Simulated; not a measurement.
# Cl5HfTe4, a composed functional: a self-consistent calculation at fixed positions

Program: an electronic-structure code (development build), plane waves with its own PAW datasets. The cell is a crystal's, with a point defect. It was generated, and needn't be a real material.

## Input

Lengths are in Å, energies in eV and positions fractional. Keys for the starting density, mixing and convergence are left out.

```yaml
crystal:
  lattice:
    - [7.005175, 0.045795, -0.108928]
    - [0.693592, 6.853462, -0.166734]
    - [1.905976, 1.868267, 7.335634]
  atoms:
    - { symbol: Cl, position: [0.130682, 0.602279, 0.114979] }
    - { symbol: Cl, position: [0.890255, 0.395615, 0.887875] }
    - { symbol: Hf, position: [0.976584, 0.964194, 0.013965] }
    - { symbol: Cl, position: [0.780806, 0.000498, 0.297601] }
    - { symbol: Cl, position: [0.250838, 0.15346, 0.073752] }
    - { symbol: Cl, position: [0.671748, 0.864862, 0.933006] }
    - { symbol: Te, position: [0.497277, 0.468113, 0.285186] }
    - { symbol: Te, position: [0.469588, 0.592512, 0.710203] }
    - { symbol: Te, position: [0.307367, 0.638141, 0.454736] }
    - { symbol: Te, position: [0.741915, 0.337123, 0.534551] }
kpoints:
  mp_grid: { grid: [3, 3, 3], shift: [0.0, 0.0, 0.0] }
magnetization:
  spin_polarized: false
scf:
  occupations: { method: gaussian, width: 0.0115 }
  lower_state_search: "off"
hamiltonian:
  pseudopotentials: { kind: paw }
  xc: { exchange: rpw86, correlation: pbe }
total_charge: 2
basis:
  ecutwfc: 420
```

## Result

- Free energy: -49404.7356 eV per cell, -4940.4736 eV per atom (its zero depends on the PAW datasets)
- Energy extrapolated to zero smearing: -49404.7348 eV per cell
- Valence electrons: 123
- k-points at the start of the run: 14
- Spin: not polarised

Electrons near each atom are the smooth valence density's integral over a sphere (radii in Å: Cl 1.28, Hf 1.40, Te 1.40). The spheres may overlap, only waves up to 11 Å⁻¹ are summed, and the values aren't ionic charges.

| Atom | Electrons |
|---|---|
| Cl 1 | 6.11 |
| Cl 2 | 6.03 |
| Hf 3 | 23.51 |
| Cl 4 | 6.17 |
| Cl 5 | 6.08 |
| Cl 6 | 6.10 |
| Te 7 | 14.41 |
| Te 8 | 14.00 |
| Te 9 | 14.60 |
| Te 10 | 13.80 |

Long-wave Fourier components of the smooth valence density, as its integral over the cell times exp(-iG·r), in electrons:

| h k l | d, Å | Re | Im |
|---|---|---|---|
| 0 0 1 | 7.405 | 8.41 | -9.51 |
| 1 0 0 | 6.806 | -3.16 | 6.21 |
| 0 1 0 | 6.679 | -15.0 | 8.20 |
| 1 0 1 | 5.645 | 28.4 | -2.06 |
| 0 1 1 | 5.620 | 36.9 | -0.01 |
| 1 1 0 | 4.904 | 56.1 | 7.62 |
| 1 1 1 | 4.857 | 2.08 | 1.81 |
| 1 -1 0 | 4.641 | 22.5 | 16.3 |
| 1 0 -1 | 4.552 | 41.9 | 2.79 |
| 0 1 -1 | 4.488 | 40.0 | 8.39 |
| 1 -1 -1 | 3.949 | 30.8 | 1.69 |
| 1 -1 1 | 3.916 | 23.3 | -12.6 |
| 0 0 2 | 3.702 | 22.1 | -0.50 |
| 1 1 -1 | 3.598 | -31.2 | 10.9 |

This state isn't known to be the ground state.
